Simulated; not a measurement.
# Lu2Ni2, LDA with spin-orbit coupling: a self-consistent calculation at fixed positions

Program: an electronic-structure code (development build), plane waves with its own PAW datasets. The cell is a known structure type with other elements put in, at an estimated volume. It was generated, and needn't be a real material.

## Input

Lengths are in Å, energies in eV and positions fractional. Keys for the starting density, mixing and convergence are left out.

```yaml
crystal:
  lattice:
    - [1.93331162, 3.34859233, 0.0]
    - [-1.93331162, 3.34859233, 0.0]
    - [0.0, 0.0, 5.28310987]
  atoms:
    - { symbol: Lu, position: [0.3333, 0.3334, 0.25] }
    - { symbol: Lu, position: [0.6666, 0.6667, 0.75] }
    - { symbol: Ni, position: [0.0, 0.0, 0.0], spin: 2, spin_axis: [0.0, 0.0, 1.0] }
    - { symbol: Ni, position: [0.0, 0.0, 0.5], spin: 2, spin_axis: [0.0, 0.0, 1.0] }
kpoints:
  mp_grid: { grid: [5, 5, 4], shift: [0.0, 0.0, 0.0] }
magnetization:
  noncollinear: true
  spin_orbit: true
scf:
  occupations: { method: fermi_dirac }
hamiltonian:
  pseudopotentials: { kind: paw_fr }
  xc: lda
basis:
  ecutwfc: 420
```

## Result

- Free energy: -40567.5499 eV per cell, -10141.8875 eV per atom (its zero depends on the PAW datasets)
- Energy extrapolated to zero smearing: -40567.5203 eV per cell
- Valence electrons: 86
- k-points at the start of the run: 45
- Spin: spinor wavefunctions, with every site's spin moment under 0.01 μB

Electrons near each atom are the smooth valence density's integral over a sphere (radii in Å: Lu 1.40, Ni 1.38). The spheres may overlap, only waves up to 11 Å⁻¹ are summed, and the values aren't ionic charges.

| Atom | Electrons |
|---|---|
| Lu 1 | 23.25 |
| Lu 2 | 23.25 |
| Ni 3 | 18.01 |
| Ni 4 | 18.01 |

Long-wave Fourier components of the smooth valence density, as its integral over the cell times exp(-iG·r), in electrons:

| h k l | d, Å | Re | Im |
|---|---|---|---|
| 0 1 0 | 3.349 | 10.4 | 0.01 |
| 1 0 0 | 3.349 | 10.4 | -0.01 |
| 1 1 0 | 3.349 | 10.4 | 0.00 |
| 0 1 1 | 2.828 | -28.7 | 0.01 |
| 0 1 -1 | 2.828 | 28.7 | -0.01 |
| 1 0 1 | 2.828 | -28.7 | -0.01 |
| 1 0 -1 | 2.828 | 28.7 | 0.01 |
| 1 1 1 | 2.828 | 28.7 | 0.00 |
| 1 1 -1 | 2.828 | -28.7 | 0.00 |
| 0 0 2 | 2.642 | -6.36 | 0.00 |
| 0 1 2 | 2.074 | 34.5 | 0.00 |
| 0 1 -2 | 2.074 | 34.5 | 0.00 |
| 1 0 2 | 2.074 | 34.5 | 0.00 |
| 1 0 -2 | 2.074 | 34.5 | 0.00 |

This state isn't known to be the ground state.
